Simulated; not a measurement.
# Sr3O3, r2SCAN: a self-consistent calculation at fixed positions

Program: an electronic-structure code (development build), plane waves with its own PAW datasets. The cell is a slab in vacuum. It was generated, and needn't be a real material.

## Input

Lengths are in Å, energies in eV and positions fractional. Keys for the starting density, mixing and convergence are left out.

```yaml
crystal:
  lattice:
    - [3.660502, 0.0, 0.0]
    - [1.816023, -3.173312, 0.0]
    - [0.0, 0.0, 24.60184071]
  atoms:
    - { symbol: Sr, position: [0.111265, 0.082501, 0.3455026] }
    - { symbol: Sr, position: [0.385814, 0.404478, 0.46905464] }
    - { symbol: Sr, position: [0.749823, 0.738615, 0.59137368] }
    - { symbol: O, position: [0.739925, 0.746856, 0.40808933] }
    - { symbol: O, position: [0.044595, 0.047372, 0.53144412] }
    - { symbol: O, position: [0.410336, 0.376604, 0.6544974] }
kpoints:
  mp_grid: { grid: [6, 6, 1], shift: [0.0, 0.0, 0.0] }
magnetization:
  spin_polarized: false
scf:
  occupations: { method: fermi_dirac }
  lower_state_search: "off"
hamiltonian:
  pseudopotentials: { kind: paw }
  xc: r2scan
efield:
  axis: 3
  dipole_correction: true
basis:
  ecutwfc: 500
```

## Result

- Free energy: -12375.0223 eV per cell, -2062.5037 eV per atom (its zero depends on the PAW datasets)
- Energy extrapolated to zero smearing: -12374.9062 eV per cell
- Valence electrons: 48
- k-points at the start of the run: 20
- Spin: not polarised

Electrons near each atom are the smooth valence density's integral over a sphere (radii in Å: Sr 1.40, O 0.95). The spheres may overlap, only waves up to 11 Å⁻¹ are summed, and the values aren't ionic charges.

| Atom | Electrons |
|---|---|
| Sr 1 | 8.05 |
| Sr 2 | 8.11 |
| Sr 3 | 8.09 |
| O 4 | 5.64 |
| O 5 | 5.65 |
| O 6 | 5.36 |

Long-wave Fourier components of the smooth valence density, as its integral over the cell times exp(-iG·r), in electrons:

| h k l | d, Å | Re | Im |
|---|---|---|---|
| 0 0 1 | 24.602 | -37.7 | -1.76 |
| 0 0 2 | 12.301 | 14.8 | 1.33 |
| 0 0 3 | 8.201 | 4.21 | 0.57 |
| 0 0 4 | 6.151 | -9.32 | -1.60 |
| 0 0 5 | 4.920 | 3.35 | 0.90 |
| 0 0 6 | 4.100 | 3.63 | 0.42 |
| 0 0 7 | 3.514 | -4.43 | -0.99 |
| 1 0 0 | 3.177 | 0.39 | -0.46 |
| 0 1 0 | 3.173 | 0.98 | -0.13 |
| 1 1 0 | 3.165 | -1.70 | 1.37 |
| 1 0 1 | 3.151 | -1.49 | -4.98 |
| 1 0 -1 | 3.151 | 0.49 | 3.99 |
| 0 1 1 | 3.147 | -0.29 | -5.46 |
| 0 1 -1 | 3.147 | -1.00 | 3.79 |

This state isn't known to be the ground state.
